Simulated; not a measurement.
# PBO4, r2SCAN: a self-consistent calculation at fixed positions

Program: an electronic-structure code (development build), plane waves with its own PAW datasets. The cell is a slab in vacuum. It was generated, and needn't be a real material.

## Input

Lengths are in Å, energies in eV and positions fractional. Keys for the starting density, mixing and convergence are left out.

```yaml
crystal:
  lattice:
    - [4.215097, 0.0, 0.0]
    - [-0.479448, 4.557813, 0.0]
    - [0.0, 0.0, 19.21253696]
  atoms:
    - { symbol: P, position: [0.615904, 0.616968, 0.53808453] }
    - { symbol: B, position: [0.615604, 0.119372, 0.45671345] }
    - { symbol: O, position: [0.938721, 0.689143, 0.55758055] }
    - { symbol: O, position: [0.548374, 0.797381, 0.47406558] }
    - { symbol: O, position: [0.538485, 0.275035, 0.51636167] }
    - { symbol: O, position: [0.930104, 0.199923, 0.44241945] }
kpoints:
  mp_grid: { grid: [4, 4, 1], shift: [0.5, 0.5, 0.0] }
magnetization:
  spin_polarized: false
scf:
  occupations: { method: fermi_dirac }
  lower_state_search: "off"
hamiltonian:
  pseudopotentials: { kind: paw }
  xc: r2scan
efield:
  axis: 3
  dipole_correction: true
basis:
  ecutwfc: 500
```

## Result

- Free energy: -3186.7357 eV per cell, -531.1226 eV per atom (its zero depends on the PAW datasets)
- Energy extrapolated to zero smearing: -3186.7149 eV per cell
- Valence electrons: 32
- k-points at the start of the run: 8
- Spin: not polarised

Electrons near each atom are the smooth valence density's integral over a sphere (radii in Å: P 1.39, B 1.15, O 0.95). The spheres may overlap, only waves up to 11 Å⁻¹ are summed, and the values aren't ionic charges.

| Atom | Electrons |
|---|---|
| P 1 | 8.46 |
| B 2 | 4.61 |
| O 3 | 5.90 |
| O 4 | 5.98 |
| O 5 | 5.97 |
| O 6 | 5.68 |

Long-wave Fourier components of the smooth valence density, as its integral over the cell times exp(-iG·r), in electrons:

| h k l | d, Å | Re | Im |
|---|---|---|---|
| 0 0 1 | 19.212 | -30.5 | -0.03 |
| 0 0 2 | 9.606 | 26.2 | 0.09 |
| 0 0 3 | 6.404 | -20.0 | -0.19 |
| 0 0 4 | 4.803 | 13.2 | 0.34 |
| 0 1 0 | 4.558 | -0.40 | 0.34 |
| 0 1 1 | 4.435 | -2.58 | -2.66 |
| 0 1 -1 | 4.435 | 3.29 | 2.10 |
| 1 0 0 | 4.192 | -3.23 | 9.86 |
| 0 1 2 | 4.118 | 4.96 | 4.48 |
| 0 1 -2 | 4.118 | -5.40 | -4.26 |
| 1 0 1 | 4.096 | 3.76 | -9.16 |
| 1 0 -1 | 4.096 | 3.50 | -9.54 |
| 0 0 5 | 3.842 | -6.65 | -0.50 |
| 1 0 2 | 3.842 | -4.97 | 7.56 |

This state isn't known to be the ground state.
